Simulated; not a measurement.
# C8Na8, r2SCAN: a self-consistent calculation at fixed positions

Program: an electronic-structure code (development build), plane waves with its own PAW datasets. The cell matches entry 1541942 of the Crystallography Open Database, at 1.018 times its volume per atom.

## Input

Lengths are in Å, energies in eV and positions fractional. Keys for the starting density, mixing and convergence are left out.

```yaml
crystal:
  lattice:
    - [0.0, 6.784006, 0.0]
    - [6.784006, 0.0, 0.0]
    - [3.392003, 3.392003, -6.375537]
  atoms:
    - { symbol: C, position: [0.3129, 0.3129, 0.5] }
    - { symbol: C, position: [0.0629, 0.4371, 0.0] }
    - { symbol: C, position: [0.1871, 0.1871, 0.5] }
    - { symbol: C, position: [0.9371, 0.5629, 0.0] }
    - { symbol: C, position: [0.4371, 0.9371, 0.0] }
    - { symbol: C, position: [0.6871, 0.8129, 0.5] }
    - { symbol: C, position: [0.5629, 0.0629, 0.0] }
    - { symbol: C, position: [0.8129, 0.6871, 0.5] }
    - { symbol: Na, position: [0.935, 0.375, 0.75] }
    - { symbol: Na, position: [0.125, 0.565, 0.25] }
    - { symbol: Na, position: [0.315, 0.875, 0.75] }
    - { symbol: Na, position: [0.625, 0.185, 0.25] }
    - { symbol: Na, position: [0.815, 0.875, 0.75] }
    - { symbol: Na, position: [0.625, 0.685, 0.25] }
    - { symbol: Na, position: [0.435, 0.375, 0.75] }
    - { symbol: Na, position: [0.125, 0.065, 0.25] }
kpoints:
  mp_grid: { grid: [3, 3, 3], shift: [0.0, 0.0, 0.0] }
magnetization:
  spin_polarized: false
scf:
  occupations: { method: fermi_dirac, width: 0.0286 }
  lower_state_search: "off"
hamiltonian:
  pseudopotentials: { kind: paw }
  xc: r2scan
basis:
  ecutwfc: 500
```

## Result

- Free energy: -13920.0013 eV per cell, -870.0001 eV per atom (its zero depends on the PAW datasets)
- Energy extrapolated to zero smearing: -13920.0013 eV per cell
- Valence electrons: 104
- k-points at the start of the run: 6
- Spin: not polarised

Electrons near each atom are the smooth valence density's integral over a sphere (radii in Å: C 1.06, Na 1.40). The spheres may overlap, only waves up to 11 Å⁻¹ are summed, and the values aren't ionic charges.

| Atom | Electrons |
|---|---|
| C 1 | 4.32 |
| C 2 | 4.32 |
| C 3 | 4.32 |
| C 4 | 4.32 |
| C 5 | 4.32 |
| C 6 | 4.32 |
| C 7 | 4.32 |
| C 8 | 4.32 |
| Na 9 | 8.27 |
| Na 10 | 8.27 |
| Na 11 | 8.27 |
| Na 12 | 8.27 |
| Na 13 | 8.27 |
| Na 14 | 8.27 |
| Na 15 | 8.27 |
| Na 16 | 8.27 |

Long-wave Fourier components of the smooth valence density, as its integral over the cell times exp(-iG·r), in electrons:

| h k l | d, Å | Re | Im |
|---|---|---|---|
| 1 1 0 | 3.833 | -20.4 | 0.00 |
| 1 1 2 | 3.833 | -20.4 | 0.00 |
| 1 -1 1 | 3.833 | -20.4 | 0.00 |
| 1 -1 -1 | 3.833 | -20.4 | 0.00 |
| 0 2 1 | 3.392 | -33.5 | 0.00 |
| 2 0 1 | 3.392 | -33.5 | 0.00 |
| 0 0 2 | 3.188 | -33.8 | 0.00 |
| 0 2 0 | 2.995 | 0.00 | 7.24 |
| 0 2 2 | 2.995 | 0.00 | -7.24 |
| 2 0 0 | 2.995 | 0.00 | -7.24 |
| 2 0 2 | 2.995 | 0.00 | 7.24 |
| 1 2 1 | 2.951 | -10.1 | -10.1 |
| 1 2 2 | 2.951 | -10.1 | 10.1 |
| 1 -2 0 | 2.951 | 10.1 | -10.1 |

This state isn't known to be the ground state.
